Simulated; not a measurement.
# Se4TiZr, PBE: a self-consistent calculation at fixed positions

Program: an electronic-structure code (development build), plane waves with its own PAW datasets. The cell matches entry 1523424 of the Crystallography Open Database, at 0.978 times its volume per atom.

## Input

Lengths are in Å, energies in eV and positions fractional. Keys for the starting density, mixing and convergence are left out.

```yaml
crystal:
  lattice:
    - [6.055807, 0.0, 0.0]
    - [0.0, 3.642419, 0.0]
    - [0.0, 0.0, 6.155082]
  atoms:
    - { symbol: Se, position: [0.25, 0.0, 0.33] }
    - { symbol: Se, position: [0.75, 0.0, 0.67] }
    - { symbol: Ti, position: [0.0, 0.0, 0.0] }
    - { symbol: Se, position: [0.25, 0.5, 0.83] }
    - { symbol: Se, position: [0.75, 0.5, 0.17] }
    - { symbol: Zr, position: [0.0, 0.5, 0.5] }
kpoints:
  mp_grid: { grid: [3, 5, 3], shift: [0.0, 0.5, 0.0] }
magnetization:
  spin_polarized: false
scf:
  occupations: { method: methfessel_paxton, width: 0.0181 }
  lower_state_search: "off"
hamiltonian:
  pseudopotentials: { kind: paw }
  xc: pbe
basis:
  ecutwfc: 420
```

## Result

- Free energy: -28566.7263 eV per cell, -4761.1210 eV per atom (its zero depends on the PAW datasets)
- Energy extrapolated to zero smearing: -28566.7263 eV per cell
- Valence electrons: 88
- k-points at the start of the run: 15
- Spin: not polarised

Electrons near each atom are the smooth valence density's integral over a sphere (radii in Å: Se 1.40, Ti 1.40, Zr 1.40). The spheres may overlap, only waves up to 11 Å⁻¹ are summed, and the values aren't ionic charges.

| Atom | Electrons |
|---|---|
| Se 1 | 15.19 |
| Se 2 | 15.19 |
| Ti 3 | 10.94 |
| Se 4 | 15.14 |
| Se 5 | 15.14 |
| Zr 6 | 10.30 |

Long-wave Fourier components of the smooth valence density, as its integral over the cell times exp(-iG·r), in electrons:

| h k l | d, Å | Re | Im |
|---|---|---|---|
| 0 0 1 | 6.155 | 0.53 | 0.00 |
| 1 0 0 | 6.056 | 20.0 | 0.00 |
| 1 0 1 | 4.317 | 0.86 | 0.00 |
| 1 0 -1 | 4.317 | 0.90 | 0.00 |
| 0 1 0 | 3.642 | 1.10 | 0.00 |
| 0 1 1 | 3.135 | -7.96 | 0.00 |
| 0 1 -1 | 3.135 | -7.96 | 0.00 |
| 1 1 0 | 3.121 | 1.30 | 0.00 |
| 1 -1 0 | 3.121 | 1.30 | 0.00 |
| 0 0 2 | 3.078 | -10.3 | 0.00 |
| 2 0 0 | 3.028 | -30.6 | 0.00 |
| 1 1 1 | 2.784 | -24.2 | 0.00 |
| 1 1 -1 | 2.784 | 48.4 | 0.00 |
| 1 -1 1 | 2.784 | -24.2 | 0.00 |

This state isn't known to be the ground state.
